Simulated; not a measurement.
# Li2PbSiS4, r2SCAN: a self-consistent calculation at fixed positions

Program: an electronic-structure code (development build), plane waves with its own PAW datasets. The cell is a slab in vacuum. It was generated, and needn't be a real material.

## Input

Lengths are in Å, energies in eV and positions fractional. Keys for the starting density, mixing and convergence are left out.

```yaml
crystal:
  lattice:
    - [6.209552, 0.0, 0.0]
    - [0.829962, -5.869234, 0.0]
    - [0.0, 0.0, 14.988829]
  atoms:
    - { symbol: Li, position: [0.702027, 0.720343, 0.295196] }
    - { symbol: Li, position: [0.190512, 0.263444, 0.277453] }
    - { symbol: Pb, position: [0.664302, 0.256664, 0.129909] }
    - { symbol: Si, position: [0.200574, 0.79394, 0.127199] }
    - { symbol: S, position: [0.040715, 0.957095, 0.251536] }
    - { symbol: S, position: [0.524635, 0.835807, 0.136886] }
    - { symbol: S, position: [0.036469, 0.950071, 0.022397] }
    - { symbol: S, position: [0.150818, 0.450366, 0.13872] }
kpoints:
  mp_grid: { grid: [3, 3, 1], shift: [0.0, 0.0, 0.0] }
magnetization:
  spin_polarized: false
scf:
  occupations: { method: fermi_dirac, width: 0.0456 }
  lower_state_search: "off"
hamiltonian:
  pseudopotentials: { kind: paw }
  xc: r2scan
basis:
  ecutwfc: 500
```

## Result

- Free energy: -16597.9830 eV per cell, -2074.7479 eV per atom (its zero depends on the PAW datasets)
- Energy extrapolated to zero smearing: -16597.9830 eV per cell
- Valence electrons: 48
- k-points at the start of the run: 5
- Spin: not polarised

Electrons near each atom are the smooth valence density's integral over a sphere (radii in Å: Li 1.40, Pb 1.40, Si 1.40, S 1.32). The spheres may overlap, only waves up to 11 Å⁻¹ are summed, and the values aren't ionic charges.

| Atom | Electrons |
|---|---|
| Li 1 | 2.26 |
| Li 2 | 2.81 |
| Pb 3 | 11.75 |
| Si 4 | 4.19 |
| S 5 | 5.37 |
| S 6 | 5.45 |
| S 7 | 5.39 |
| S 8 | 5.40 |

Long-wave Fourier components of the smooth valence density, as its integral over the cell times exp(-iG·r), in electrons:

| h k l | d, Å | Re | Im |
|---|---|---|---|
| 0 0 1 | 14.989 | 24.2 | -33.6 |
| 0 0 2 | 7.494 | -7.50 | -25.3 |
| 1 0 0 | 6.148 | 3.27 | 1.31 |
| 0 1 0 | 5.869 | 7.22 | -3.10 |
| 1 0 1 | 5.688 | 1.26 | 0.76 |
| 1 0 -1 | 5.688 | -1.18 | 2.16 |
| 0 1 1 | 5.465 | 0.47 | -6.23 |
| 0 1 -1 | 5.465 | 6.25 | 0.51 |
| 0 0 3 | 4.996 | -10.9 | -6.55 |
| 1 0 2 | 4.753 | 3.50 | 5.78 |
| 1 0 -2 | 4.753 | -3.17 | -5.00 |
| 0 1 2 | 4.621 | -5.25 | 1.28 |
| 0 1 -2 | 4.621 | 6.53 | 0.05 |
| 1 1 0 | 4.578 | 9.53 | 2.99 |

This state isn't known to be the ground state.
